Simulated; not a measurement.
# Pd2USi2, PBE: a self-consistent calculation at fixed positions

Program: an electronic-structure code (development build), plane waves with its own PAW datasets. The cell matches entry 1538715 of the Crystallography Open Database, at 1.006 times its volume per atom.

## Input

Lengths are in Å, energies in eV and positions fractional. Keys for the starting density, mixing and convergence are left out.

```yaml
crystal:
  lattice:
    - [0.0, 4.097335, 0.0]
    - [4.097335, 0.0, 0.0]
    - [2.048668, 2.048668, -5.035744]
  atoms:
    - { symbol: Pd, position: [0.75, 0.25, 0.5] }
    - { symbol: Pd, position: [0.25, 0.75, 0.5] }
    - { symbol: U, position: [0.0, 0.0, 0.0] }
    - { symbol: Si, position: [0.375, 0.375, 0.25] }
    - { symbol: Si, position: [0.625, 0.625, 0.75] }
kpoints:
  mp_grid: { grid: [5, 5, 4], shift: [0.5, 0.5, 0.0] }
magnetization:
  spin_polarized: false
scf:
  occupations: { method: fermi_dirac }
  lower_state_search: "off"
hamiltonian:
  pseudopotentials: { kind: paw }
  xc: pbe
basis:
  ecutwfc: 420
```

## Result

- Free energy: -29310.6313 eV per cell, -5862.1263 eV per atom (its zero depends on the PAW datasets)
- Energy extrapolated to zero smearing: -29310.4669 eV per cell
- Valence electrons: 58
- k-points at the start of the run: 33
- Spin: not polarised

Electrons near each atom are the smooth valence density's integral over a sphere (radii in Å: Pd 1.40, U 1.40, Si 1.40). The spheres may overlap, only waves up to 11 Å⁻¹ are summed, and the values aren't ionic charges.

| Atom | Electrons |
|---|---|
| Pd 1 | 17.70 |
| Pd 2 | 17.70 |
| U 3 | 10.76 |
| Si 4 | 3.81 |
| Si 5 | 3.81 |

Long-wave Fourier components of the smooth valence density, as the integral over the cell of the density times exp(-iG·r), in electrons:

| h k l | d, Å | Re | Im |
|---|---|---|---|
| 0 0 1 | 5.036 | -20.7 | 0.00 |
| 0 1 0 | 3.795 | 4.91 | 0.00 |
| 0 1 1 | 3.795 | 4.91 | 0.00 |
| 1 0 0 | 3.795 | 4.91 | 0.00 |
| 1 0 1 | 3.795 | 4.91 | 0.00 |
| 1 1 1 | 2.897 | -15.7 | 0.00 |
| 1 -1 0 | 2.897 | -15.7 | 0.00 |
| 0 1 2 | 2.597 | 5.01 | 0.00 |
| 0 1 -1 | 2.597 | 5.01 | 0.00 |
| 1 0 2 | 2.597 | 5.01 | 0.00 |
| 1 0 -1 | 2.597 | 5.01 | 0.00 |
| 0 0 2 | 2.518 | 22.4 | 0.00 |
| 1 1 0 | 2.511 | 23.5 | 0.00 |
| 1 1 2 | 2.511 | 23.5 | 0.00 |

This state isn't known to be the ground state.
